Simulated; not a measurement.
# F2Au2Na2, r2SCAN: a self-consistent calculation at fixed positions

Program: an electronic-structure code (development build), plane waves with its own PAW datasets. The cell is a known structure type with other elements put in, then strained and with its atoms displaced. It was generated, and needn't be a real material.

## Input

Lengths are in Å, energies in eV and positions fractional. Keys for the starting density, mixing and convergence are left out.

```yaml
crystal:
  lattice:
    - [4.12828, -0.068842, 0.057054]
    - [-2.123759, 3.547437, -0.163132]
    - [0.105976, -0.288701, 7.772371]
  atoms:
    - { symbol: F, position: [0.359434, 0.646788, 0.720847] }
    - { symbol: F, position: [0.714129, 0.332166, 0.274971] }
    - { symbol: Au, position: [0.37796, 0.638001, 0.25483] }
    - { symbol: Au, position: [0.689009, 0.335769, 0.726309] }
    - { symbol: Na, position: [0.985122, 0.99412, 0.020273] }
    - { symbol: Na, position: [0.935632, 0.886681, 0.513905] }
kpoints:
  mp_grid: { grid: [5, 5, 3], shift: [0.0, 0.5, 0.0] }
magnetization:
  spin_polarized: false
scf:
  occupations: { method: fermi_dirac, width: 0.0121 }
  lower_state_search: "off"
hamiltonian:
  pseudopotentials: { kind: paw }
  xc: r2scan
basis:
  ecutwfc: 500
```

## Result

- Free energy: -30922.3536 eV per cell, -5153.7256 eV per atom (its zero depends on the PAW datasets)
- Energy extrapolated to zero smearing: -30922.3531 eV per cell
- Valence electrons: 70
- k-points at the start of the run: 38
- Spin: not polarised

Electrons near each atom are the smooth valence density's integral over a sphere (radii in Å: F 0.96, Au 1.40, Na 1.40). The spheres may overlap, only waves up to 11 Å⁻¹ are summed, and the values aren't ionic charges.

| Atom | Electrons |
|---|---|
| F 1 | 6.64 |
| F 2 | 6.64 |
| Au 3 | 17.75 |
| Au 4 | 17.74 |
| Na 5 | 8.24 |
| Na 6 | 8.34 |

Long-wave Fourier components of the smooth valence density, as its integral over the cell times exp(-iG·r), in electrons:

| h k l | d, Å | Re | Im |
|---|---|---|---|
| 0 0 1 | 7.754 | -5.48 | -0.55 |
| 0 0 2 | 3.877 | -24.9 | -6.73 |
| 1 -1 0 | 3.606 | -0.88 | 2.73 |
| 1 0 0 | 3.506 | -6.09 | 7.75 |
| 0 1 0 | 3.504 | -9.48 | 3.19 |
| 1 -1 1 | 3.349 | 16.2 | -1.09 |
| 0 1 -1 | 3.287 | -6.77 | -3.68 |
| 1 0 -1 | 3.214 | 12.8 | -5.38 |
| 1 -1 -1 | 3.196 | -11.0 | 7.29 |
| 1 0 1 | 3.176 | -8.09 | -1.81 |
| 0 1 1 | 3.107 | 13.8 | -2.25 |
| 1 -1 2 | 2.724 | 23.2 | -7.00 |
| 0 1 -2 | 2.702 | 27.8 | 6.29 |
| 1 0 -2 | 2.621 | 25.9 | 1.06 |

This state isn't known to be the ground state.
